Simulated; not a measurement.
# Cu2O4Cr2, PBE +U: a self-consistent calculation at fixed positions

Program: an electronic-structure code (development build), plane waves with its own PAW datasets. The cell matches entry 8104065 of the Crystallography Open Database, at 1.041 times its volume per atom.

## Input

Lengths are in Å, energies in eV and positions fractional. Keys for the starting density, mixing and convergence are left out.

```yaml
crystal:
  lattice:
    - [3.01404515, 0.0, 0.0]
    - [-1.50702257, 2.61024012, 0.0]
    - [0.0, 0.0, 11.5535019]
  atoms:
    - { symbol: Cu, position: [0.3333, 0.6667, 0.25] }
    - { symbol: Cu, position: [0.6666, 0.3333, 0.75] }
    - { symbol: O, position: [0.3333, 0.6667, 0.0881] }
    - { symbol: O, position: [0.6666, 0.3333, 0.5881] }
    - { symbol: O, position: [0.3333, 0.6667, 0.4119] }
    - { symbol: O, position: [0.6667, 0.3334, 0.9119] }
    - { symbol: Cr, position: [0.0, 0.0, 0.0] }
    - { symbol: Cr, position: [0.0, 0.0, 0.5] }
kpoints:
  mp_grid: { grid: [7, 7, 2], shift: [0.0, 0.0, 0.0] }
magnetization:
  spin_polarized: true
scf:
  occupations: { method: fermi_dirac }
hamiltonian:
  pseudopotentials: { kind: paw }
  xc: pbe
  hubbard:
    projectors: all-electron-ortho-atomic
    sites:
      - { species: Cr, l: d, u_eff: 5.74 }
      - { species: Cu, l: d, u_eff: 1.62 }
total_charge: 1
basis:
  ecutwfc: 420
```

## Result

- Free energy: -22280.6820 eV per cell, -2785.0852 eV per atom (its zero depends on the PAW datasets)
- Energy extrapolated to zero smearing: -22280.6441 eV per cell
- Valence electrons: 89
- k-points at the start of the run: 50
- Spin: collinear
- Total spin moment of the cell: about -5.0 μB

Electrons near each atom are the smooth valence density's integral over a sphere (radii in Å: Cu 1.40, O 0.95, Cr 1.40). The spheres may overlap, only waves up to 11 Å⁻¹ are summed, and the values aren't ionic charges. The spin moments are the program's own, from other spheres that don't overlap.

| Atom | Electrons | Spin moment, μB |
|---|---|---|
| Cu 1 | 18.61 | 0.34 |
| Cu 2 | 18.61 | 0.34 |
| O 3 | 5.72 | 0.12 |
| O 4 | 5.72 | 0.12 |
| O 5 | 5.72 | 0.12 |
| O 6 | 5.72 | 0.12 |
| Cr 7 | 13.73 | -2.54 |
| Cr 8 | 13.73 | -2.54 |

Long-wave Fourier components of the smooth valence density, as its integral over the cell times exp(-iG·r), in electrons:

| h k l | d, Å | Re | Im |
|---|---|---|---|
| 0 0 2 | 5.777 | -0.44 | 0.00 |
| 0 0 4 | 2.888 | 35.9 | 0.00 |
| 0 1 0 | 2.610 | -4.82 | 0.00 |
| 1 0 0 | 2.610 | -4.82 | -0.01 |
| 1 -1 0 | 2.610 | -4.83 | -0.01 |
| 0 1 1 | 2.546 | 30.3 | 0.00 |
| 0 1 -1 | 2.546 | -30.3 | 0.00 |
| 1 0 1 | 2.546 | -30.3 | -0.01 |
| 1 0 -1 | 2.546 | 30.3 | 0.01 |
| 1 -1 1 | 2.546 | 30.3 | 0.01 |
| 1 -1 -1 | 2.546 | -30.3 | -0.01 |
| 0 1 2 | 2.379 | 25.1 | 0.00 |
| 0 1 -2 | 2.379 | 25.1 | 0.00 |
| 1 0 2 | 2.379 | 25.1 | 0.01 |

This state isn't known to be the ground state.
